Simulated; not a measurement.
# Co2N2, r2SCAN +U: a self-consistent calculation at fixed positions

Program: an electronic-structure code (development build), plane waves with its own PAW datasets. The cell is a known structure type with other elements put in, at an estimated volume. It was generated, and needn't be a real material.

## Input

Lengths are in Å, energies in eV and positions fractional. Keys for the starting density, mixing and convergence are left out.

```yaml
crystal:
  lattice:
    - [4.10262996, 2.05131498, 2.05131498]
    - [2.05131498, 4.10262996, 2.05131498]
    - [2.05131498, 2.05131498, 4.10262996]
  atoms:
    - { symbol: Co, position: [0.0, 0.0, 0.0], spin: 4.0 }
    - { symbol: Co, position: [0.5, 0.5, 0.5], spin: 4.0 }
    - { symbol: "N", position: [0.25, 0.25, 0.25] }
    - { symbol: "N", position: [0.75, 0.75, 0.75] }
kpoints:
  mp_grid: { grid: [7, 7, 7], shift: [0.0, 0.0, 0.0] }
magnetization:
  spin_polarized: true
scf:
  occupations: { method: fermi_dirac, width: 0.0525 }
hamiltonian:
  pseudopotentials: { kind: paw }
  xc: r2scan
  hubbard:
    projectors: all-electron-ortho-atomic
    sites: [{ species: Co, l: d, u_eff: 1.78 }]
basis:
  ecutwfc: 500
```

## Result

- Free energy: -11029.3694 eV per cell, -2757.3423 eV per atom (its zero depends on the PAW datasets)
- Energy extrapolated to zero smearing: -11029.3653 eV per cell
- Valence electrons: 44
- k-points at the start of the run: 172 (the crystal's symmetry wasn't imposed)
- Spin: collinear
- Total spin moment of the cell: about 4.0 μB

Electrons near each atom are the smooth valence density's integral over a sphere (radii in Å: Co 1.39, N 1.02). The spheres may overlap, only waves up to 11 Å⁻¹ are summed, and the values aren't ionic charges. The spin moments are the program's own, from other spheres that don't overlap.

| Atom | Electrons | Spin moment, μB |
|---|---|---|
| Co 1 | 17.11 | 2.04 |
| Co 2 | 17.10 | 2.06 |
| N 3 | 4.99 | -0.14 |
| N 4 | 4.99 | -0.14 |

Long-wave Fourier components of the smooth valence density, as its integral over the cell times exp(-iG·r), in electrons:

| h k l | d, Å | Re | Im |
|---|---|---|---|
| 0 0 1 | 2.474 | 0.05 | 0.00 |
| 0 1 0 | 2.474 | 0.04 | 0.00 |
| 1 0 0 | 2.474 | 0.05 | 0.00 |
| 2 2 2 | 2.369 | 16.4 | 0.00 |
| 0 1 1 | 2.369 | 16.3 | 0.00 |
| 1 0 1 | 2.369 | 16.4 | 0.00 |
| 1 1 0 | 2.369 | 16.3 | 0.00 |
| 1 1 2 | 2.051 | 23.8 | 0.00 |
| 1 2 1 | 2.051 | 23.8 | 0.00 |
| 2 1 1 | 2.051 | 23.8 | 0.00 |
| 1 2 2 | 1.882 | -0.09 | 0.00 |
| 2 2 1 | 1.882 | -0.09 | 0.00 |
| 2 3 2 | 1.579 | -0.14 | 0.00 |
| 3 3 3 | 1.579 | -0.06 | 0.00 |

This state isn't known to be the ground state.
